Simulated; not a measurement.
# Li2Nb2H4O4, a composed functional: a self-consistent calculation at fixed positions

Program: an electronic-structure code (development build), plane waves with its own PAW datasets. The cell is a known structure type with other elements put in, at an estimated volume. It was generated, and needn't be a real material.

## Input

Lengths are in Å, energies in eV and positions fractional. Keys for the starting density, mixing and convergence are left out.

```yaml
crystal:
  lattice:
    - [0.0, 5.31877171, 0.0]
    - [4.68495984, -2.65938535, 0.0]
    - [2.05318601, 0.0, -6.22319451]
  atoms:
    - { symbol: Li, position: [0.2503, 0.0, 0.0] }
    - { symbol: Li, position: [0.7497, 0.0, 0.0] }
    - { symbol: Nb, position: [0.80832, 0.61664, 0.73192] }
    - { symbol: Nb, position: [0.19168, 0.38336, 0.26808] }
    - { symbol: H, position: [0.663, 0.692, 0.581] }
    - { symbol: H, position: [0.971, 0.308, 0.419] }
    - { symbol: H, position: [0.337, 0.308, 0.419] }
    - { symbol: H, position: [0.029, 0.692, 0.581] }
    - { symbol: O, position: [0.9156, 0.8312, 0.8565] }
    - { symbol: O, position: [0.0844, 0.1688, 0.1435] }
    - { symbol: O, position: [0.6438, 0.2876, 0.8444] }
    - { symbol: O, position: [0.3562, 0.7124, 0.1556] }
kpoints:
  mp_grid: { grid: [4, 4, 3], shift: [0.0, 0.5, 0.0] }
magnetization:
  spin_polarized: false
scf:
  occupations: { method: fermi_dirac }
  lower_state_search: "off"
hamiltonian:
  pseudopotentials: { kind: paw }
  xc:
    exchange: { pbe: { weight: 1.0, kappa: 0.825, mu: 0.1465 } }
    correlation: { pbe: { weight: 1.0, beta: 0.0573 } }
basis:
  ecutwfc: 420
```

## Result

- Free energy: -11714.0533 eV per cell, -976.1711 eV per atom (its zero depends on the PAW datasets)
- Energy extrapolated to zero smearing: -11714.0533 eV per cell
- Valence electrons: 60
- k-points at the start of the run: 16
- Spin: not polarised

Electrons near each atom are the smooth valence density's integral over a sphere (radii in Å: Li 1.40, Nb 1.40, H 0.66, O 0.95). The spheres may overlap, only waves up to 11 Å⁻¹ are summed, and the values aren't ionic charges.

| Atom | Electrons |
|---|---|
| Li 1 | 3.71 |
| Li 2 | 3.71 |
| Nb 3 | 15.77 |
| Nb 4 | 15.77 |
| H 5 | 0.97 |
| H 6 | 0.97 |
| H 7 | 0.97 |
| H 8 | 0.97 |
| O 9 | 6.28 |
| O 10 | 6.28 |
| O 11 | 6.27 |
| O 12 | 6.27 |

Long-wave Fourier components of the smooth valence density, as its integral over the cell times exp(-iG·r), in electrons:

| h k l | d, Å | Re | Im |
|---|---|---|---|
| 0 0 1 | 6.223 | 12.3 | 0.00 |
| 1 0 0 | 4.565 | 10.2 | 0.00 |
| 1 -1 0 | 4.565 | 10.2 | 0.00 |
| 0 1 0 | 4.449 | -7.83 | 0.00 |
| 0 1 1 | 4.315 | -3.53 | 0.00 |
| 1 0 1 | 4.000 | -27.0 | 0.00 |
| 1 -1 -1 | 4.000 | -27.0 | 0.00 |
| 1 0 -1 | 3.428 | 25.8 | 0.00 |
| 1 -1 1 | 3.428 | 25.8 | 0.00 |
| 0 1 -1 | 3.179 | 17.8 | 0.00 |
| 0 0 2 | 3.112 | -13.9 | 0.00 |
| 0 1 2 | 3.035 | 18.3 | 0.00 |
| 1 0 2 | 2.788 | -10.9 | 0.00 |
| 1 -1 -2 | 2.788 | -10.9 | 0.00 |

This state isn't known to be the ground state.
